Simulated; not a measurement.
# N6KTl2Mo, a composed functional: a self-consistent calculation at fixed positions

Program: an electronic-structure code (development build), plane waves with its own PAW datasets. The cell is a known structure type with other elements put in, at an estimated volume. It was generated, and needn't be a real material.

## Input

Lengths are in Å, energies in eV and positions fractional. Keys for the starting density, mixing and convergence are left out.

```yaml
crystal:
  lattice:
    - [0.0, 4.323222, 4.323222]
    - [4.323222, 0.0, 4.323222]
    - [4.323222, 4.323222, 0.0]
  atoms:
    - { symbol: "N", position: [0.773, 0.227, 0.227] }
    - { symbol: "N", position: [0.227, 0.773, 0.227] }
    - { symbol: "N", position: [0.227, 0.773, 0.773] }
    - { symbol: "N", position: [0.773, 0.227, 0.773] }
    - { symbol: "N", position: [0.227, 0.227, 0.773] }
    - { symbol: "N", position: [0.773, 0.773, 0.227] }
    - { symbol: K, position: [0.5, 0.5, 0.5] }
    - { symbol: Tl, position: [0.25, 0.25, 0.25] }
    - { symbol: Tl, position: [0.75, 0.75, 0.75] }
    - { symbol: Mo, position: [0.0, 0.0, 0.0] }
kpoints:
  mp_grid: { grid: [4, 4, 4], shift: [0.0, 0.0, 0.0] }
magnetization:
  spin_polarized: false
scf:
  occupations: { method: fermi_dirac, width: 0.0144 }
  lower_state_search: "off"
hamiltonian:
  pseudopotentials: { kind: paw }
  xc: { exchange: pbe, correlation: pbe }
basis:
  ecutwfc: 420
```

## Result

- Free energy: -31669.2054 eV per cell, -3166.9205 eV per atom (its zero depends on the PAW datasets)
- Energy extrapolated to zero smearing: -31669.1956 eV per cell
- Valence electrons: 79
- k-points at the start of the run: 8
- Spin: not polarised

Electrons near each atom are the smooth valence density's integral over a sphere (radii in Å: N 1.02, K 1.40, Tl 1.40, Mo 1.40). The spheres may overlap, only waves up to 11 Å⁻¹ are summed, and the values aren't ionic charges.

| Atom | Electrons |
|---|---|
| N 1 | 4.52 |
| N 2 | 4.52 |
| N 3 | 4.52 |
| N 4 | 4.52 |
| N 5 | 4.52 |
| N 6 | 4.52 |
| K 7 | 8.26 |
| Tl 8 | 11.06 |
| Tl 9 | 11.06 |
| Mo 10 | 13.72 |

Long-wave Fourier components of the smooth valence density, as its integral over the cell times exp(-iG·r), in electrons:

| h k l | d, Å | Re | Im |
|---|---|---|---|
| 0 0 1 | 4.992 | 7.49 | 0.00 |
| 0 1 0 | 4.992 | 7.49 | 0.00 |
| 1 0 0 | 4.992 | 7.49 | 0.00 |
| 1 1 1 | 4.992 | 7.49 | 0.00 |
| 0 1 1 | 4.323 | 6.86 | 0.00 |
| 1 0 1 | 4.323 | 6.86 | 0.00 |
| 1 1 0 | 4.323 | 6.86 | 0.00 |
| 0 1 -1 | 3.057 | 20.8 | 0.00 |
| 1 0 -1 | 3.057 | 20.8 | 0.00 |
| 1 1 2 | 3.057 | 20.8 | 0.00 |
| 1 2 1 | 3.057 | 20.8 | 0.00 |
| 1 -1 0 | 3.057 | 20.8 | 0.00 |
| 2 1 1 | 3.057 | 20.8 | 0.00 |
| 1 1 -1 | 2.607 | 1.29 | 0.00 |

This state isn't known to be the ground state.
